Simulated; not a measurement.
# Ru4Ge2Se8, a composed functional: a self-consistent calculation at fixed positions

Program: an electronic-structure code (development build), plane waves with its own PAW datasets. The cell is a slab in vacuum. It was generated, and needn't be a real material.

## Input

Lengths are in Å, energies in eV and positions fractional. Keys for the starting density, mixing and convergence are left out.

```yaml
crystal:
  lattice:
    - [6.406013, 0.0, 0.0]
    - [0.003701, -6.306599, 0.0]
    - [0.0, 0.0, 19.578962]
  atoms:
    - { symbol: Ru, position: [0.269129, 0.920649, 0.356414] }
    - { symbol: Ru, position: [0.778937, 0.385202, 0.306365] }
    - { symbol: Ru, position: [0.257687, 0.04552, 0.142373] }
    - { symbol: Ru, position: [0.747048, 0.687667, 0.104084] }
    - { symbol: Ge, position: [0.245966, 0.557224, 0.220549] }
    - { symbol: Ge, position: [0.757211, 0.141783, 0.03942] }
    - { symbol: Se, position: [0.242341, 0.52319, 0.108021] }
    - { symbol: Se, position: [0.775476, 0.215882, 0.155175] }
    - { symbol: Se, position: [0.50818, 0.948894, 0.013001] }
    - { symbol: Se, position: [0.007931, 0.754233, 0.240764] }
    - { symbol: Se, position: [0.522218, 0.750097, 0.235191] }
    - { symbol: Se, position: [0.011887, 0.968997, 0.015795] }
    - { symbol: Se, position: [0.283851, 0.309074, 0.274587] }
    - { symbol: Se, position: [0.760779, 0.001401, 0.387335] }
kpoints:
  mp_grid: { grid: [3, 3, 1], shift: [0.0, 0.0, 0.0] }
magnetization:
  spin_polarized: false
scf:
  occupations: { method: fermi_dirac }
  lower_state_search: "off"
hamiltonian:
  pseudopotentials: { kind: paw }
  xc: { exchange: r2scan, correlation: pbe }
basis:
  ecutwfc: 500
```

## Result

- Free energy: -75963.8433 eV per cell, -5425.9888 eV per atom (its zero depends on the PAW datasets)
- Energy extrapolated to zero smearing: -75963.5471 eV per cell
- Valence electrons: 220
- k-points at the start of the run: 5
- Spin: not polarised

Electrons near each atom are the smooth valence density's integral over a sphere (radii in Å: Ru 1.40, Ge 1.40, Se 1.40). The spheres may overlap, only waves up to 11 Å⁻¹ are summed, and the values aren't ionic charges.

| Atom | Electrons |
|---|---|
| Ru 1 | 14.44 |
| Ru 2 | 14.44 |
| Ru 3 | 14.45 |
| Ru 4 | 14.48 |
| Ge 5 | 14.77 |
| Ge 6 | 13.82 |
| Se 7 | 15.01 |
| Se 8 | 14.89 |
| Se 9 | 15.21 |
| Se 10 | 15.32 |
| Se 11 | 15.10 |
| Se 12 | 15.29 |
| Se 13 | 15.52 |
| Se 14 | 14.70 |

Long-wave Fourier components of the smooth valence density, as its integral over the cell times exp(-iG·r), in electrons:

| h k l | d, Å | Re | Im |
|---|---|---|---|
| 0 0 1 | 19.579 | 63.7 | -149 |
| 0 0 2 | 9.790 | -29.9 | -35.6 |
| 0 0 3 | 6.526 | 24.6 | -11.2 |
| 1 0 0 | 6.406 | 1.83 | 1.12 |
| 0 1 0 | 6.307 | 32.5 | 11.7 |
| 1 0 1 | 6.088 | -8.94 | 2.39 |
| 1 0 -1 | 6.088 | 11.2 | 4.74 |
| 0 1 1 | 6.003 | 22.5 | 5.47 |
| 0 1 -1 | 6.003 | 4.79 | 1.89 |
| 1 0 2 | 5.360 | -4.06 | 25.3 |
| 1 0 -2 | 5.360 | 5.53 | 28.7 |
| 0 1 2 | 5.302 | 50.6 | 10.3 |
| 0 1 -2 | 5.302 | 43.3 | -21.7 |
| 0 0 4 | 4.895 | 9.80 | -23.3 |

This state isn't known to be the ground state.
